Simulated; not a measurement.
# Ho2Bi2, PBE: a self-consistent calculation at fixed positions

Program: an electronic-structure code (development build), plane waves with its own PAW datasets. The cell matches entry 9008643 of the Crystallography Open Database, at 0.984 times its volume per atom.

## Input

Lengths are in Å, energies in eV and positions fractional. Keys for the starting density, mixing and convergence are left out.

```yaml
crystal:
  lattice:
    - [3.09694572, 3.09694572, 6.19389144]
    - [6.19389144, 3.09694572, 3.09694572]
    - [3.09694572, 6.19389144, 3.09694572]
  atoms:
    - { symbol: Ho, position: [0.0, 0.0, 0.0], spin: 4.0 }
    - { symbol: Ho, position: [0.5, 0.5, 0.5], spin: -4.0 }
    - { symbol: Bi, position: [0.25, 0.25, 0.25] }
    - { symbol: Bi, position: [0.75, 0.75, 0.75] }
kpoints:
  mp_grid: { grid: [5, 5, 5], shift: [0.0, 0.0, 0.0] }
magnetization:
  spin_polarized: true
scf:
  occupations: { method: gaussian, width: 0.0604 }
hamiltonian:
  pseudopotentials: { kind: paw }
  xc: pbe
basis:
  ecutwfc: 420
```

## Result

- Free energy: -47434.7564 eV per cell, -11858.6891 eV per atom (its zero depends on the PAW datasets)
- Energy extrapolated to zero smearing: -47434.7459 eV per cell
- Valence electrons: 72
- k-points at the start of the run: 63 (the crystal's symmetry wasn't imposed)
- Spin: collinear
- Total spin moment of the cell: about 0.0 μB

Electrons near each atom are the smooth valence density's integral over a sphere (radii in Å: Ho 1.40, Bi 1.40). The spheres may overlap, only waves up to 11 Å⁻¹ are summed, and the values aren't ionic charges. The spin moments are the program's own, from other spheres that don't overlap.

| Atom | Electrons | Spin moment, μB |
|---|---|---|
| Ho 1 | 18.87 | 3.63 |
| Ho 2 | 18.87 | -3.63 |
| Bi 3 | 13.11 | 0.00 |
| Bi 4 | 13.11 | 0.00 |

Long-wave Fourier components of the smooth valence density, as its integral over the cell times exp(-iG·r), in electrons:

| h k l | d, Å | Re | Im |
|---|---|---|---|
| 2 2 2 | 3.576 | 11.2 | 0.00 |
| 0 1 1 | 3.576 | 11.1 | 0.00 |
| 1 0 1 | 3.576 | 11.1 | 0.00 |
| 1 1 0 | 3.576 | 11.1 | 0.00 |
| 1 1 2 | 3.097 | 43.9 | 0.00 |
| 1 2 1 | 3.097 | 43.9 | 0.00 |
| 2 1 1 | 3.097 | 43.9 | 0.00 |
| 2 3 3 | 2.190 | 30.9 | 0.00 |
| 3 3 2 | 2.190 | 30.9 | 0.00 |
| 0 1 -1 | 2.190 | 30.9 | 0.00 |
| 1 0 -1 | 2.190 | 30.9 | 0.00 |
| 1 -1 0 | 2.190 | 30.9 | 0.00 |
| 3 2 3 | 2.190 | 30.9 | 0.00 |
| 3 4 3 | 1.867 | 9.76 | 0.00 |

This state isn't known to be the ground state. An open f shell has many self-consistent states, and a run often ends in a higher one.
